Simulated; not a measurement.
# PdCl4I2, PBE: a self-consistent calculation at fixed positions

Program: an electronic-structure code (development build), plane waves with its own PAW datasets. The cell is a known structure type with other elements put in, then strained and with its atoms displaced. It was generated, and needn't be a real material.

## Input

Lengths are in Å, energies in eV and positions fractional. Keys for the starting density, mixing and convergence are left out.

```yaml
crystal:
  lattice:
    - [7.712501, -0.063459, 0.050428]
    - [-0.063459, 7.805354, 0.036387]
    - [0.030145, 0.021752, 4.49473]
  atoms:
    - { symbol: Pd, position: [0.994693, 0.005012, 0.990266] }
    - { symbol: Cl, position: [0.224772, 0.222337, 0.006512] }
    - { symbol: Cl, position: [0.774608, 0.240805, 0.993591] }
    - { symbol: Cl, position: [0.775941, 0.775056, 0.989217] }
    - { symbol: Cl, position: [0.234677, 0.770125, 0.98714] }
    - { symbol: I, position: [0.996171, 0.496615, 0.491022] }
    - { symbol: I, position: [0.495644, 0.994182, 0.501268] }
kpoints:
  mp_grid: { grid: [3, 3, 4], shift: [0.5, 0.0, 0.0] }
magnetization:
  spin_polarized: false
scf:
  occupations: { method: fermi_dirac }
  lower_state_search: "off"
hamiltonian:
  pseudopotentials: { kind: paw }
  xc: pbe
basis:
  ecutwfc: 420
```

## Result

- Free energy: -26315.5863 eV per cell, -3759.3695 eV per atom (its zero depends on the PAW datasets)
- Energy extrapolated to zero smearing: -26315.3950 eV per cell
- Valence electrons: 80
- k-points at the start of the run: 19
- Spin: not polarised

Electrons near each atom are the smooth valence density's integral over a sphere (radii in Å: Pd 1.40, Cl 1.28, I 1.40). The spheres may overlap, only waves up to 11 Å⁻¹ are summed, and the values aren't ionic charges.

| Atom | Electrons |
|---|---|
| Pd 1 | 16.92 |
| Cl 2 | 6.03 |
| Cl 3 | 6.00 |
| Cl 4 | 6.03 |
| Cl 5 | 5.98 |
| I 6 | 14.79 |
| I 7 | 14.80 |

Long-wave Fourier components of the smooth valence density, as its integral over the cell times exp(-iG·r), in electrons:

| h k l | d, Å | Re | Im |
|---|---|---|---|
| 0 1 0 | 7.804 | 19.9 | -0.31 |
| 1 0 0 | 7.711 | 20.2 | 0.44 |
| 1 -1 0 | 5.531 | -12.6 | 0.93 |
| 1 1 0 | 5.441 | -12.2 | -2.28 |
| 0 0 1 | 4.494 | 8.70 | 1.00 |
| 0 1 1 | 3.911 | 15.3 | 1.04 |
| 1 0 1 | 3.906 | 15.9 | 0.59 |
| 0 2 0 | 3.902 | 19.9 | 1.01 |
| 0 1 -1 | 3.878 | 16.5 | -2.32 |
| 1 0 -1 | 3.861 | 16.5 | 0.32 |
| 2 0 0 | 3.856 | 19.9 | 2.69 |
| 1 -2 0 | 3.505 | 11.6 | 1.41 |
| 1 1 1 | 3.493 | 35.5 | 2.40 |
| 1 -1 1 | 3.493 | 35.4 | 1.59 |

This state isn't known to be the ground state.
